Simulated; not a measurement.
# Ga4, PBE with spin-orbit coupling: a self-consistent calculation at fixed positions

Program: an electronic-structure code (development build), plane waves with its own PAW datasets. The cell is a known structure type with other elements put in, then strained and with its atoms displaced. It was generated, and needn't be a real material.

## Input

Lengths are in Å, energies in eV and positions fractional. Keys for the starting density, mixing and convergence are left out.

```yaml
crystal:
  lattice:
    - [0.011019, 2.763898, 2.784994]
    - [2.763368, -0.006761, 2.802775]
    - [2.796915, 2.815226, -0.040308]
  atoms:
    - { symbol: Ga, position: [0.006073, 0.991862, 0.996051] }
    - { symbol: Ga, position: [0.497688, 0.997148, 0.009587] }
    - { symbol: Ga, position: [0.006273, 0.981239, 0.515717] }
    - { symbol: Ga, position: [0.989066, 0.504086, 0.003464] }
kpoints:
  mp_grid: { grid: [6, 6, 6], shift: [0.0, 0.0, 0.5] }
magnetization:
  noncollinear: true
  spin_orbit: true
scf:
  occupations: { method: methfessel_paxton, width: 0.2134 }
hamiltonian:
  pseudopotentials: { kind: paw_fr }
  xc: pbe
basis:
  ecutwfc: 420
```

## Result

- Free energy: -15109.3725 eV per cell, -3777.3431 eV per atom (its zero depends on the PAW datasets)
- Energy extrapolated to zero smearing: -15109.3725 eV per cell
- Valence electrons: 52
- k-points at the start of the run: 108
- Spin: spinor wavefunctions, with every site's spin moment under 0.01 μB

Electrons near each atom are the smooth valence density's integral over a sphere (radii in Å: Ga 1.40). The spheres may overlap, only waves up to 11 Å⁻¹ are summed, and the values aren't ionic charges.

| Atom | Electrons |
|---|---|
| Ga 1 | 15.01 |
| Ga 2 | 15.05 |
| Ga 3 | 14.84 |
| Ga 4 | 14.99 |

Long-wave Fourier components of the smooth valence density, as its integral over the cell times exp(-iG·r), in electrons:

| h k l | d, Å | Re | Im |
|---|---|---|---|
| 0 0 1 | 3.274 | 19.1 | 0.41 |
| 0 1 0 | 3.222 | 18.8 | 2.02 |
| 1 1 1 | 3.212 | -18.9 | 0.62 |
| 1 0 0 | 3.195 | 18.8 | -0.22 |
| 1 1 0 | 2.813 | -0.02 | 0.15 |
| 1 0 1 | 2.792 | 0.08 | 1.92 |
| 0 1 1 | 2.774 | -0.02 | 0.55 |
| 0 1 -1 | 2.003 | 0.21 | -0.72 |
| 1 1 2 | 1.984 | -0.13 | 0.21 |
| 1 0 -1 | 1.983 | 0.07 | -0.74 |
| 1 2 1 | 1.968 | -0.08 | -0.04 |
| 2 1 1 | 1.962 | -0.04 | -0.28 |
| 1 -1 0 | 1.953 | 0.02 | -2.29 |
| 1 1 -1 | 1.709 | -11.8 | -2.06 |

This state isn't known to be the ground state.
